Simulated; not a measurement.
# B6Th, PBE: a self-consistent calculation at fixed positions

Program: an electronic-structure code (development build), plane waves with its own PAW datasets. The cell is a known structure type with other elements put in, at an estimated volume, with no exact symmetry. It was generated, and needn't be a real material.

## Input

Lengths are in Å, energies in eV and positions fractional. Keys for the starting density, mixing and convergence are left out.

```yaml
crystal:
  lattice:
    - [4.0347026, -0.01911183, 0.00152323]
    - [-0.01911183, 4.03510066, 0.01461416]
    - [0.00152323, 0.01461416, 4.02357195]
  atoms:
    - { symbol: B, position: [0.220106, 0.498824, 0.473452] }
    - { symbol: B, position: [0.48756, 0.218728, 0.46168] }
    - { symbol: B, position: [0.804917, 0.48966, 0.467799] }
    - { symbol: B, position: [0.488579, 0.849988, 0.524703] }
    - { symbol: B, position: [0.503349, 0.520722, 0.200511] }
    - { symbol: B, position: [0.519481, 0.516593, 0.829472] }
    - { symbol: Th, position: [0.020133, 0.002514, 0.002062] }
kpoints:
  mp_grid: { grid: [5, 5, 5], shift: [0.5, 0.5, 0.5] }
magnetization:
  spin_polarized: false
scf:
  occupations: { method: fermi_dirac }
  lower_state_search: "off"
hamiltonian:
  pseudopotentials: { kind: paw }
  xc: pbe
basis:
  ecutwfc: 420
```

## Result

- Free energy: -14170.9325 eV per cell, -2024.4189 eV per atom (its zero depends on the PAW datasets)
- Energy extrapolated to zero smearing: -14170.9193 eV per cell
- Valence electrons: 30
- k-points at the start of the run: 63
- Spin: not polarised

Electrons near each atom are the smooth valence density's integral over a sphere (radii in Å: B 1.15, Th 1.40). The spheres may overlap, only waves up to 11 Å⁻¹ are summed, and the values aren't ionic charges.

| Atom | Electrons |
|---|---|
| B 1 | 3.89 |
| B 2 | 4.12 |
| B 3 | 3.63 |
| B 4 | 3.57 |
| B 5 | 4.19 |
| B 6 | 3.55 |
| Th 7 | 8.62 |

Long-wave Fourier components of the smooth valence density, as its integral over the cell times exp(-iG·r), in electrons:

| h k l | d, Å | Re | Im |
|---|---|---|---|
| 0 1 0 | 4.035 | -0.23 | -0.14 |
| 1 0 0 | 4.035 | -0.81 | -0.91 |
| 0 0 1 | 4.024 | -0.10 | -1.18 |
| 1 -1 0 | 2.867 | 4.30 | -0.53 |
| 0 1 1 | 2.860 | 3.46 | 1.13 |
| 1 0 1 | 2.850 | 4.11 | 0.04 |
| 1 0 -1 | 2.848 | 4.31 | -0.15 |
| 1 1 0 | 2.840 | 4.23 | -0.75 |
| 0 1 -1 | 2.839 | 4.33 | -0.22 |
| 1 -1 -1 | 2.340 | 4.25 | 0.09 |
| 1 -1 1 | 2.330 | 3.68 | -0.15 |
| 1 1 1 | 2.326 | 4.22 | -0.72 |
| 1 1 -1 | 2.314 | 3.41 | -0.51 |
| 0 2 0 | 2.017 | 2.75 | 0.11 |

This state isn't known to be the ground state.
